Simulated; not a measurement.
# Ir2Se, LDA with spin-orbit coupling: a self-consistent calculation at fixed positions

Program: an electronic-structure code (development build), plane waves with its own PAW datasets. The cell is a known structure type with other elements put in, at an estimated volume. It was generated, and needn't be a real material.

## Input

Lengths are in Å, energies in eV and positions fractional. Keys for the starting density, mixing and convergence are left out.

```yaml
crystal:
  lattice:
    - [0.0, 3.12053634, 3.12053634]
    - [3.12053634, 0.0, 3.12053634]
    - [3.12053634, 3.12053634, 0.0]
  atoms:
    - { symbol: Ir, position: [0.25, 0.25, 0.25], spin: 1, spin_axis: [0.70711, 0.70711, 0.0] }
    - { symbol: Ir, position: [0.75, 0.75, 0.75], spin: 1, spin_axis: [0.70711, 0.70711, 0.0] }
    - { symbol: Se, position: [0.0, 0.0, 0.0] }
kpoints:
  mp_grid: { grid: [5, 5, 5], shift: [0.0, 0.0, 0.0] }
magnetization:
  noncollinear: true
  spin_orbit: true
scf:
  occupations: { method: fermi_dirac, width: 0.0534 }
hamiltonian:
  pseudopotentials: { kind: paw_fr }
  xc: lda
basis:
  ecutwfc: 420
```

## Result

- Free energy: -28768.2700 eV per cell, -9589.4233 eV per atom (its zero depends on the PAW datasets)
- Energy extrapolated to zero smearing: -28768.2612 eV per cell
- Valence electrons: 50
- k-points at the start of the run: 27
- Spin: spinor wavefunctions, with every site's spin moment under 0.01 μB

Electrons near each atom are the smooth valence density's integral over a sphere (radii in Å: Ir 1.40, Se 1.40). The spheres may overlap, only waves up to 11 Å⁻¹ are summed, and the values aren't ionic charges.

| Atom | Electrons |
|---|---|
| Ir 1 | 15.60 |
| Ir 2 | 15.60 |
| Se 3 | 15.06 |

Long-wave Fourier components of the smooth valence density, as its integral over the cell times exp(-iG·r), in electrons:

| h k l | d, Å | Re | Im |
|---|---|---|---|
| 0 1 0 | 3.603 | 11.9 | 0.00 |
| 1 0 0 | 3.603 | 11.9 | 0.00 |
| 0 0 1 | 3.603 | 11.9 | 0.00 |
| 1 1 1 | 3.603 | 11.9 | 0.00 |
| 0 1 1 | 3.120 | -9.50 | 0.00 |
| 1 0 1 | 3.120 | -9.50 | 0.00 |
| 1 1 0 | 3.120 | -9.50 | 0.00 |
| 1 -1 0 | 2.207 | 22.0 | 0.00 |
| 0 1 -1 | 2.207 | 22.0 | 0.00 |
| 1 0 -1 | 2.207 | 22.0 | 0.00 |
| 1 2 1 | 2.207 | 22.0 | 0.00 |
| 2 1 1 | 2.207 | 22.0 | 0.00 |
| 1 1 2 | 2.207 | 22.0 | 0.00 |
| 1 -1 1 | 1.882 | 7.25 | 0.00 |

This state isn't known to be the ground state.
